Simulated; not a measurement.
# H2, PBE: a self-consistent calculation at fixed positions

Program: an electronic-structure code (development build), plane waves with its own PAW datasets. The system is an isolated atom, molecule or cluster in a periodic box.

## Input

Lengths are in Å, energies in eV and positions fractional. Keys for the starting density, mixing and convergence are left out.

```yaml
crystal:
  lattice:
    - [10.342482, 0.0, 0.0]
    - [0.0, 9.814338, 0.0]
    - [0.0, 0.0, 10.172816]
  atoms:
    - { symbol: H, position: [0.527047361, 0.49392303, 0.486517347], spin: 1.0 }
    - { symbol: H, position: [0.472952639, 0.50607697, 0.513482653], spin: 1.0 }
kpoints:
  mp_grid: { grid: [1, 1, 1], shift: [0.0, 0.0, 0.0] }
magnetization:
  spin_polarized: true
scf:
  occupations: { method: fermi_dirac, width: 0.0258 }
hamiltonian:
  pseudopotentials: { kind: paw }
  xc: pbe
basis:
  ecutwfc: 420
```

## Result

- Free energy: -31.4434 eV per cell, -15.7217 eV per atom (its zero depends on the PAW datasets)
- Energy extrapolated to zero smearing: -31.4434 eV per cell
- Valence electrons: 2
- k-points at the start of the run: 1
- Spin: collinear, with every site's spin moment under 0.01 μB

Electrons near each atom are the smooth valence density's integral over a sphere (radii in Å: H 0.66). The spheres may overlap, only waves up to 11 Å⁻¹ are summed, and the values aren't ionic charges.

| Atom | Electrons |
|---|---|
| H 1 | 0.91 |
| H 2 | 0.91 |

Long-wave Fourier components of the smooth valence density, as its integral over the cell times exp(-iG·r), in electrons:

| h k l | d, Å | Re | Im |
|---|---|---|---|
| 1 0 0 | 10.342 | -1.91 | 0.00 |
| 0 0 1 | 10.173 | -1.92 | 0.00 |
| 0 1 0 | 9.814 | -1.92 | 0.00 |
| 1 0 1 | 7.253 | 1.85 | 0.00 |
| 1 0 -1 | 7.253 | 1.82 | 0.00 |
| 1 1 0 | 7.119 | 1.84 | 0.00 |
| 1 -1 0 | 7.119 | 1.83 | 0.00 |
| 0 1 1 | 7.063 | 1.84 | 0.00 |
| 0 1 -1 | 7.063 | 1.85 | 0.00 |
| 1 1 1 | 5.833 | -1.78 | 0.00 |
| 1 1 -1 | 5.833 | -1.76 | 0.00 |
| 1 -1 1 | 5.833 | -1.78 | 0.00 |
| 1 -1 -1 | 5.833 | -1.74 | 0.00 |
| 2 0 0 | 5.171 | 1.68 | 0.00 |

This state isn't known to be the ground state.
